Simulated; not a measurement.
# Cd6Ca2S2, r2SCAN: a self-consistent calculation at fixed positions

Program: an electronic-structure code (development build), plane waves with its own PAW datasets. The cell is a stack of two films. It was generated, and needn't be a real material.

## Input

Lengths are in Å, energies in eV and positions fractional. Keys for the starting density, mixing and convergence are left out.

```yaml
crystal:
  lattice:
    - [3.549443, 0.023226, -0.002404]
    - [1.794833, 3.046733, 0.008416]
    - [-0.014551, 0.067221, 21.535519]
  atoms:
    - { symbol: Cd, position: [0.795855, 0.882418, 0.047465] }
    - { symbol: Cd, position: [0.805435, 0.894313, 0.240207] }
    - { symbol: Cd, position: [0.806678, 0.89185, 0.430958] }
    - { symbol: Cd, position: [0.47863, 0.554114, 0.144492] }
    - { symbol: Cd, position: [0.475184, 0.548474, 0.335725] }
    - { symbol: Cd, position: [0.463995, 0.544205, 0.528843] }
    - { symbol: Ca, position: [0.453575, 0.96754, 0.736223] }
    - { symbol: Ca, position: [0.805409, 0.303842, 0.940222] }
    - { symbol: S, position: [0.786703, 0.299894, 0.633681] }
    - { symbol: S, position: [0.138065, 0.636869, 0.839648] }
kpoints:
  mp_grid: { grid: [6, 6, 1], shift: [0.5, 0.0, 0.0] }
magnetization:
  spin_polarized: false
scf:
  occupations: { method: fermi_dirac }
  lower_state_search: "off"
hamiltonian:
  pseudopotentials: { kind: paw }
  xc: r2scan
basis:
  ecutwfc: 500
```

## Result

- Free energy: -55067.9239 eV per cell, -5506.7924 eV per atom (its zero depends on the PAW datasets)
- Energy extrapolated to zero smearing: -55067.8648 eV per cell
- Valence electrons: 152
- k-points at the start of the run: 18
- Spin: not polarised

Electrons near each atom are the smooth valence density's integral over a sphere (radii in Å: Cd 1.40, Ca 1.40, S 1.32). The spheres may overlap, only waves up to 11 Å⁻¹ are summed, and the values aren't ionic charges.

| Atom | Electrons |
|---|---|
| Cd 1 | 18.82 |
| Cd 2 | 18.78 |
| Cd 3 | 18.77 |
| Cd 4 | 18.77 |
| Cd 5 | 18.78 |
| Cd 6 | 18.68 |
| Ca 7 | 8.37 |
| Ca 8 | 8.48 |
| S 9 | 5.25 |
| S 10 | 5.29 |

Long-wave Fourier components of the smooth valence density, as its integral over the cell times exp(-iG·r), in electrons:

| h k l | d, Å | Re | Im |
|---|---|---|---|
| 0 0 1 | 21.535 | -7.77 | -40.2 |
| 0 0 2 | 10.768 | 8.07 | -2.79 |
| 0 0 3 | 7.178 | -5.95 | -9.61 |
| 0 0 4 | 5.384 | 8.68 | -4.80 |
| 0 0 5 | 4.307 | -6.07 | 3.55 |
| 0 0 6 | 3.589 | -2.67 | -11.4 |
| 1 1 0 | 3.082 | 28.2 | 27.9 |
| 0 0 7 | 3.076 | 0.36 | -0.81 |
| 1 1 1 | 3.051 | 10.0 | -13.0 |
| 1 1 -1 | 3.050 | -31.8 | 13.2 |
| 1 0 0 | 3.046 | -28.0 | 35.9 |
| 0 1 0 | 3.035 | -6.41 | 33.7 |
| 1 0 -1 | 3.018 | -4.57 | -2.29 |
| 1 0 1 | 3.015 | 32.6 | 16.1 |

This state isn't known to be the ground state.
